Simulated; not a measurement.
# GaHf, PBE: a self-consistent calculation at fixed positions

Program: an electronic-structure code (development build), plane waves with its own PAW datasets. The cell is a known structure type with other elements put in, then strained and with its atoms displaced. It was generated, and needn't be a real material.

## Input

Lengths are in Å, energies in eV and positions fractional. Keys for the starting density, mixing and convergence are left out.

```yaml
crystal:
  lattice:
    - [-0.048546, 2.675378, 2.722135]
    - [2.666966, -0.026142, 2.699731]
    - [2.629146, 2.615155, 0.011678]
  atoms:
    - { symbol: Ga, position: [0.001992, 0.958732, 0.002732] }
    - { symbol: Hf, position: [0.434235, 0.571065, 0.471378] }
kpoints:
  mp_grid: { grid: [6, 6, 6], shift: [0.5, 0.5, 0.5] }
magnetization:
  spin_polarized: false
scf:
  occupations: { method: fermi_dirac }
  lower_state_search: "off"
hamiltonian:
  pseudopotentials: { kind: paw }
  xc: pbe
basis:
  ecutwfc: 420
```

## Result

- Free energy: -19503.9431 eV per cell, -9751.9715 eV per atom (its zero depends on the PAW datasets)
- Energy extrapolated to zero smearing: -19503.9202 eV per cell
- Valence electrons: 39
- k-points at the start of the run: 108
- Spin: not polarised

Electrons near each atom are the smooth valence density's integral over a sphere (radii in Å: Ga 1.40, Hf 1.40). The spheres may overlap, only waves up to 11 Å⁻¹ are summed, and the values aren't ionic charges.

| Atom | Electrons |
|---|---|
| Ga 1 | 12.62 |
| Hf 2 | 24.06 |

Long-wave Fourier components of the smooth valence density, as its integral over the cell times exp(-iG·r), in electrons:

| h k l | d, Å | Re | Im |
|---|---|---|---|
| 1 0 0 | 3.143 | -7.03 | -7.33 |
| 0 1 0 | 3.109 | -7.03 | 10.1 |
| 1 1 1 | 3.068 | -8.43 | -0.47 |
| 0 0 1 | 3.050 | -8.06 | -3.30 |
| 1 1 0 | 2.705 | 24.4 | 1.57 |
| 0 1 1 | 2.671 | 23.6 | -2.14 |
| 1 0 1 | 2.657 | 21.6 | 8.57 |
| 1 -1 0 | 1.915 | 13.9 | 6.94 |
| 2 1 1 | 1.908 | 16.2 | 7.51 |
| 1 0 -1 | 1.904 | 17.8 | 2.67 |
| 1 2 1 | 1.897 | 16.7 | -0.26 |
| 0 1 -1 | 1.884 | 15.5 | -4.82 |
| 1 1 2 | 1.854 | 16.8 | 4.90 |
| 2 1 0 | 1.639 | -2.95 | -2.13 |

This state isn't known to be the ground state.
